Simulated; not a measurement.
# Si2Ca2, r2SCANh: a self-consistent calculation at fixed positions

Program: an electronic-structure code (development build), plane waves with its own PAW datasets. The cell is strained, with displaced atoms. It was generated, and needn't be a real material.

## Input

Lengths are in Å, energies in eV and positions fractional. Keys for the starting density, mixing and convergence are left out.

```yaml
crystal:
  lattice:
    - [-3.856629, -0.006801, -0.022124]
    - [-0.007984, -4.624917, 0.032634]
    - [0.034532, 2.274083, 5.493977]
  atoms:
    - { symbol: Si, position: [0.775796, 0.085922, 0.13964] }
    - { symbol: Si, position: [0.220222, 0.891459, 0.842897] }
    - { symbol: Ca, position: [0.789337, 0.395988, 0.769577] }
    - { symbol: Ca, position: [0.23701, 0.618903, 0.258586] }
kpoints:
  mp_grid: { grid: [3, 3, 2], shift: [0, 0, 0] }
magnetization:
  spin_polarized: false
scf:
  occupations: { method: fermi_dirac }
hamiltonian:
  pseudopotentials: { kind: paw }
  xc: r2scanh
basis:
  ecutwfc: 500
```

## Result

The hybrid ran on the mesh above. Its free energy and density were then corrected to a 5×4×3 mesh, by adding the change that an r2SCAN run showed between the two meshes.

- Free energy: -4922.9785 eV per cell, -1230.7446 eV per atom (its zero depends on the PAW datasets)
- Valence electrons: 28
- k-points at the start of the run: 10
- Spin: not polarised

Electrons near each atom are the smooth valence density's integral over a sphere (radii in Å: Si 1.40, Ca 1.40). The spheres may overlap, only waves up to 11 Å⁻¹ are summed, and the values aren't ionic charges.

| Atom | Electrons |
|---|---|
| Si 1 | 3.31 |
| Si 2 | 3.32 |
| Ca 3 | 8.50 |
| Ca 4 | 8.45 |

Long-wave Fourier components of the smooth valence density, as its integral over the cell times exp(-iG·r), in electrons:

| h k l | d, Å | Re | Im |
|---|---|---|---|
| 0 0 1 | 5.510 | 4.00 | 0.16 |
| 0 1 0 | 4.286 | -7.33 | 0.77 |
| 0 1 -1 | 4.243 | -5.44 | -0.32 |
| 1 0 0 | 3.856 | 2.91 | -0.16 |
| 1 0 -1 | 3.176 | 9.64 | 0.16 |
| 1 0 1 | 3.143 | -8.79 | 2.11 |
| 0 1 1 | 2.896 | 6.62 | -0.91 |
| 1 -1 0 | 2.868 | -9.03 | 0.35 |
| 1 1 0 | 2.865 | 6.86 | -0.56 |
| 1 1 -1 | 2.865 | -9.25 | 0.35 |
| 0 1 -2 | 2.857 | 8.25 | 0.99 |
| 1 -1 1 | 2.843 | 7.46 | -0.82 |
| 0 0 2 | 2.755 | -10.8 | 1.78 |
| 1 -1 -1 | 2.323 | -6.40 | -0.24 |

This state isn't known to be the ground state.
